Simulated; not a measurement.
# Pb2Pt4O8, r2SCAN: a self-consistent calculation at fixed positions

Program: an electronic-structure code (development build), plane waves with its own PAW datasets. The cell is strained, with displaced atoms. It was generated, and needn't be a real material.

## Input

Lengths are in Å, energies in eV and positions fractional. Keys for the starting density, mixing and convergence are left out.

```yaml
crystal:
  lattice:
    - [5.951577, -0.136857, -0.134613]
    - [-2.894228, 6.014959, -0.047124]
    - [-1.814835, -1.644012, 5.198774]
  atoms:
    - { symbol: Pb, position: [0.782817, 0.884581, 0.171817] }
    - { symbol: Pb, position: [0.247377, 0.146204, 0.845874] }
    - { symbol: Pt, position: [0.000914, 0.492271, 0.491708] }
    - { symbol: Pt, position: [0.511345, 0.027911, 0.500667] }
    - { symbol: Pt, position: [0.992719, 0.491993, 0.997577] }
    - { symbol: Pt, position: [0.520737, 0.490165, 0.505637] }
    - { symbol: O, position: [0.597336, 0.289636, 0.337378] }
    - { symbol: O, position: [0.404411, 0.733142, 0.657614] }
    - { symbol: O, position: [0.3406, 0.503778, 0.116166] }
    - { symbol: O, position: [0.634985, 0.479507, 0.880656] }
    - { symbol: O, position: [0.17637, 0.859003, 0.159329] }
    - { symbol: O, position: [0.862669, 0.1727, 0.823501] }
    - { symbol: O, position: [0.122423, 0.282301, 0.50927] }
    - { symbol: O, position: [0.834556, 0.709363, 0.511527] }
kpoints:
  mp_grid: { grid: [4, 3, 4], shift: [0.0, 0.0, 0.0] }
magnetization:
  spin_polarized: false
scf:
  occupations: { method: fermi_dirac }
  lower_state_search: "off"
hamiltonian:
  pseudopotentials: { kind: paw }
  xc: r2scan
basis:
  ecutwfc: 500
```

## Result

- Free energy: -78525.3373 eV per cell, -5608.9527 eV per atom (its zero depends on the PAW datasets)
- Energy extrapolated to zero smearing: -78525.2415 eV per cell
- Valence electrons: 148
- k-points at the start of the run: 26
- Spin: not polarised

Electrons near each atom are the smooth valence density's integral over a sphere (radii in Å: Pb 1.40, Pt 1.40, O 0.95). The spheres may overlap, only waves up to 11 Å⁻¹ are summed, and the values aren't ionic charges.

| Atom | Electrons |
|---|---|
| Pb 1 | 11.83 |
| Pb 2 | 11.95 |
| Pt 3 | 17.65 |
| Pt 4 | 17.25 |
| Pt 5 | 17.53 |
| Pt 6 | 17.82 |
| O 7 | 5.87 |
| O 8 | 5.64 |
| O 9 | 5.70 |
| O 10 | 5.72 |
| O 11 | 5.66 |
| O 12 | 5.77 |
| O 13 | 5.81 |
| O 14 | 5.86 |

Long-wave Fourier components of the smooth valence density, as the integral over the cell of the density times exp(-iG·r), in electrons:

| h k l | d, Å | Re | Im |
|---|---|---|---|
| 0 1 0 | 5.617 | -24.7 | -7.63 |
| 1 -1 0 | 5.261 | -8.70 | -2.76 |
| 0 0 1 | 5.123 | -21.5 | 0.45 |
| 1 0 0 | 4.769 | -0.21 | 2.86 |
| 1 0 -1 | 4.653 | 16.6 | -3.45 |
| 0 1 -1 | 4.616 | -6.44 | 3.20 |
| 1 -1 -1 | 4.041 | 6.48 | 1.09 |
| 1 -1 1 | 3.386 | 4.67 | 2.18 |
| 1 -2 0 | 3.302 | 3.74 | -0.64 |
| 0 1 1 | 3.285 | 13.9 | -0.04 |
| 1 1 -1 | 3.252 | -12.2 | 0.12 |
| 1 1 0 | 2.946 | -17.8 | -0.78 |
| 2 -1 -1 | 2.915 | -26.0 | -6.02 |
| 1 0 1 | 2.912 | 23.7 | -5.14 |

This state isn't known to be the ground state.
